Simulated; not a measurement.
# CaPd5, a composed functional: a self-consistent calculation at fixed positions

Program: an electronic-structure code (development build), plane waves with its own PAW datasets. The cell matches entry 1527060 of the Crystallography Open Database, at 0.977 times its volume per atom.

## Input

Lengths are in Å, energies in eV and positions fractional. Keys for the starting density, mixing and convergence are left out.

```yaml
crystal:
  lattice:
    - [2.553939, 4.423549, 0.0]
    - [-2.553939, 4.423549, 0.0]
    - [0.0, 0.0, 4.191893]
  atoms:
    - { symbol: Ca, position: [0.0, 0.0, 0.0] }
    - { symbol: Pd, position: [0.5, 0.5, 0.5] }
    - { symbol: Pd, position: [0.5, 0.0, 0.5] }
    - { symbol: Pd, position: [0.0, 0.5, 0.5] }
    - { symbol: Pd, position: [0.3333, 0.3334, 0.0] }
    - { symbol: Pd, position: [0.6666, 0.6667, 0.0] }
kpoints:
  mp_grid: { grid: [2, 2, 3], shift: [0, 0, 0] }
magnetization:
  spin_polarized: false
scf:
  occupations: { method: fermi_dirac }
hamiltonian:
  pseudopotentials: { kind: paw }
  xc:
    exchange: hjs_pbesol
    correlation: pbesol
    exx: { coeff: 0.217, omega: 0.239 }
basis:
  ecutwfc: 420
```

## Result

The hybrid ran on the mesh above. Its free energy and density were then corrected to a 4×4×4 mesh, by adding the change that a PBEsol run showed between the two meshes.

- Free energy: -36424.2237 eV per cell, -6070.7039 eV per atom (its zero depends on the PAW datasets)
- Valence electrons: 100
- k-points at the start of the run: 6
- Spin: not polarised

Electrons near each atom are the smooth valence density's integral over a sphere (radii in Å: Ca 1.40, Pd 1.40). The spheres may overlap, only waves up to 11 Å⁻¹ are summed, and the values aren't ionic charges.

| Atom | Electrons |
|---|---|
| Ca 1 | 8.49 |
| Pd 2 | 17.71 |
| Pd 3 | 17.71 |
| Pd 4 | 17.71 |
| Pd 5 | 17.65 |
| Pd 6 | 17.65 |

Long-wave Fourier components of the smooth valence density, as its integral over the cell times exp(-iG·r), in electrons:

| h k l | d, Å | Re | Im |
|---|---|---|---|
| 0 1 0 | 4.424 | -21.9 | 0.00 |
| 1 0 0 | 4.424 | -21.9 | 0.00 |
| 1 1 0 | 4.423 | -21.9 | 0.00 |
| 0 0 1 | 4.192 | -7.11 | 0.00 |
| 0 1 1 | 3.043 | 5.62 | 0.00 |
| 0 1 -1 | 3.043 | 5.62 | 0.00 |
| 1 0 1 | 3.043 | 5.62 | 0.00 |
| 1 0 -1 | 3.043 | 5.62 | 0.00 |
| 1 1 1 | 3.043 | 5.63 | 0.00 |
| 1 1 -1 | 3.043 | 5.63 | 0.00 |
| 1 -1 0 | 2.554 | 14.7 | 0.01 |
| 1 2 0 | 2.554 | 14.7 | -0.01 |
| 2 1 0 | 2.554 | 14.7 | 0.01 |
| 0 2 0 | 2.212 | 21.0 | 0.01 |

This state isn't known to be the ground state.
